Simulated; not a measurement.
# O6H2In2, PBE: a self-consistent calculation at fixed positions

Program: an electronic-structure code (development build), plane waves with its own PAW datasets. The cell is a known structure type with other elements put in, at an estimated volume. It was generated, and needn't be a real material.

## Input

Lengths are in Å, energies in eV and positions fractional. Keys for the starting density, mixing and convergence are left out.

```yaml
crystal:
  lattice:
    - [1.536389, 2.6611, 0.0]
    - [-1.536389, 2.6611, 0.0]
    - [0.0, 0.0, 11.176187]
  atoms:
    - { symbol: O, position: [0.3333, 0.3334, 0.0861] }
    - { symbol: O, position: [0.6666, 0.6667, 0.5861] }
    - { symbol: O, position: [0.3333, 0.3334, 0.4139] }
    - { symbol: O, position: [0.6667, 0.6667, 0.9139] }
    - { symbol: O, position: [0.0, 0.0, 0.25] }
    - { symbol: O, position: [0.0, 0.0, 0.75] }
    - { symbol: H, position: [0.3333, 0.3334, 0.25] }
    - { symbol: H, position: [0.6666, 0.6667, 0.75] }
    - { symbol: In, position: [0.0, 0.0, 0.0] }
    - { symbol: In, position: [0.0, 0.0, 0.5] }
kpoints:
  mp_grid: { grid: [7, 7, 2], shift: [0.0, 0.0, 0.5] }
magnetization:
  spin_polarized: false
scf:
  occupations: { method: methfessel_paxton, width: 0.0228 }
  lower_state_search: "off"
hamiltonian:
  pseudopotentials: { kind: paw }
  xc: pbe
basis:
  ecutwfc: 420
```

## Result

- Free energy: -14614.3824 eV per cell, -1461.4382 eV per atom (its zero depends on the PAW datasets)
- Energy extrapolated to zero smearing: -14614.3824 eV per cell
- Valence electrons: 64
- k-points at the start of the run: 49
- Spin: not polarised

Electrons near each atom are the smooth valence density's integral over a sphere (radii in Å: O 0.95, H 0.66, In 1.40). The spheres may overlap, only waves up to 11 Å⁻¹ are summed, and the values aren't ionic charges.

| Atom | Electrons |
|---|---|
| O 1 | 5.72 |
| O 2 | 5.72 |
| O 3 | 5.72 |
| O 4 | 5.72 |
| O 5 | 5.27 |
| O 6 | 5.27 |
| H 7 | 0.35 |
| H 8 | 0.35 |
| In 9 | 12.45 |
| In 10 | 12.45 |

Long-wave Fourier components of the smooth valence density, as its integral over the cell times exp(-iG·r), in electrons:

| h k l | d, Å | Re | Im |
|---|---|---|---|
| 0 0 2 | 5.588 | 19.1 | 0.00 |
| 0 0 4 | 2.794 | 13.9 | 0.00 |
| 0 1 0 | 2.661 | 12.8 | 0.00 |
| 1 0 0 | 2.661 | 12.8 | 0.00 |
| 1 1 0 | 2.661 | 12.8 | 0.00 |
| 0 1 1 | 2.589 | -7.77 | 0.00 |
| 0 1 -1 | 2.589 | 7.77 | 0.00 |
| 1 0 1 | 2.589 | -7.77 | 0.00 |
| 1 0 -1 | 2.589 | 7.77 | 0.00 |
| 1 1 1 | 2.589 | 7.77 | 0.00 |
| 1 1 -1 | 2.589 | -7.77 | 0.00 |
| 0 1 2 | 2.403 | 1.82 | 0.00 |
| 0 1 -2 | 2.403 | 1.82 | 0.00 |
| 1 0 2 | 2.403 | 1.82 | 0.00 |

This state isn't known to be the ground state.
